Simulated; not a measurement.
# BeTeSe4Y4, r2SCAN: a self-consistent calculation at fixed positions

Program: an electronic-structure code (development build), plane waves with its own PAW datasets. The cell is a stack of two films. It was generated, and needn't be a real material.

## Input

Lengths are in Å, energies in eV and positions fractional. Keys for the starting density, mixing and convergence are left out.

```yaml
crystal:
  lattice:
    - [3.961664, 0.027763, -0.016779]
    - [1.956788, -3.421445, -0.003206]
    - [-0.072954, -0.026023, 17.204879]
  atoms:
    - { symbol: Be, position: [0.878776, 0.448719, 0.073322] }
    - { symbol: Te, position: [0.258944, 0.773292, 0.1113] }
    - { symbol: Se, position: [0.36978, 0.668535, 0.352693] }
    - { symbol: Se, position: [0.664674, 0.99682, 0.55302] }
    - { symbol: Se, position: [0.996564, 0.316087, 0.74592] }
    - { symbol: Se, position: [0.36109, 0.640317, 0.942952] }
    - { symbol: "Y", position: [0.718689, 0.972722, 0.251957] }
    - { symbol: "Y", position: [0.990331, 0.322704, 0.448227] }
    - { symbol: "Y", position: [0.34904, 0.659578, 0.645142] }
    - { symbol: "Y", position: [0.694945, 0.987286, 0.835661] }
kpoints:
  mp_grid: { grid: [5, 5, 1], shift: [0.5, 0.0, 0.5] }
magnetization:
  spin_polarized: false
scf:
  occupations: { method: fermi_dirac }
  lower_state_search: "off"
hamiltonian:
  pseudopotentials: { kind: paw }
  xc: r2scan
basis:
  ecutwfc: 500
```

## Result

- Free energy: -44453.8933 eV per cell, -4445.3893 eV per atom (its zero depends on the PAW datasets)
- Energy extrapolated to zero smearing: -44453.8392 eV per cell
- Valence electrons: 126
- k-points at the start of the run: 13
- Spin: not polarised

Electrons near each atom are the smooth valence density's integral over a sphere (radii in Å: Be 1.31, Te 1.40, Se 1.40, Y 1.40). The spheres may overlap, only waves up to 11 Å⁻¹ are summed, and the values aren't ionic charges.

| Atom | Electrons |
|---|---|
| Be 1 | 1.79 |
| Te 2 | 14.36 |
| Se 3 | 15.30 |
| Se 4 | 15.31 |
| Se 5 | 15.34 |
| Se 6 | 15.08 |
| Y 7 | 8.85 |
| Y 8 | 8.92 |
| Y 9 | 8.97 |
| Y 10 | 8.89 |

Long-wave Fourier components of the smooth valence density, as its integral over the cell times exp(-iG·r), in electrons:

| h k l | d, Å | Re | Im |
|---|---|---|---|
| 0 0 1 | 17.204 | -7.60 | 6.44 |
| 0 0 2 | 8.602 | -1.50 | 3.86 |
| 0 0 3 | 5.735 | 1.83 | -2.34 |
| 0 0 4 | 4.301 | -5.90 | -6.14 |
| 1 0 0 | 3.453 | -10.7 | -10.4 |
| 0 0 5 | 3.441 | -8.82 | 26.7 |
| 0 1 0 | 3.435 | 0.57 | 20.2 |
| 1 1 0 | 3.411 | 21.5 | -1.44 |
| 1 0 -1 | 3.391 | 7.41 | -23.4 |
| 1 0 1 | 3.379 | -10.2 | -6.65 |
| 0 1 1 | 3.370 | 10.5 | 10.2 |
| 0 1 -1 | 3.367 | -23.6 | 14.2 |
| 1 1 -1 | 3.350 | 11.8 | 10.7 |
| 1 1 1 | 3.342 | 17.9 | -14.0 |

This state isn't known to be the ground state.
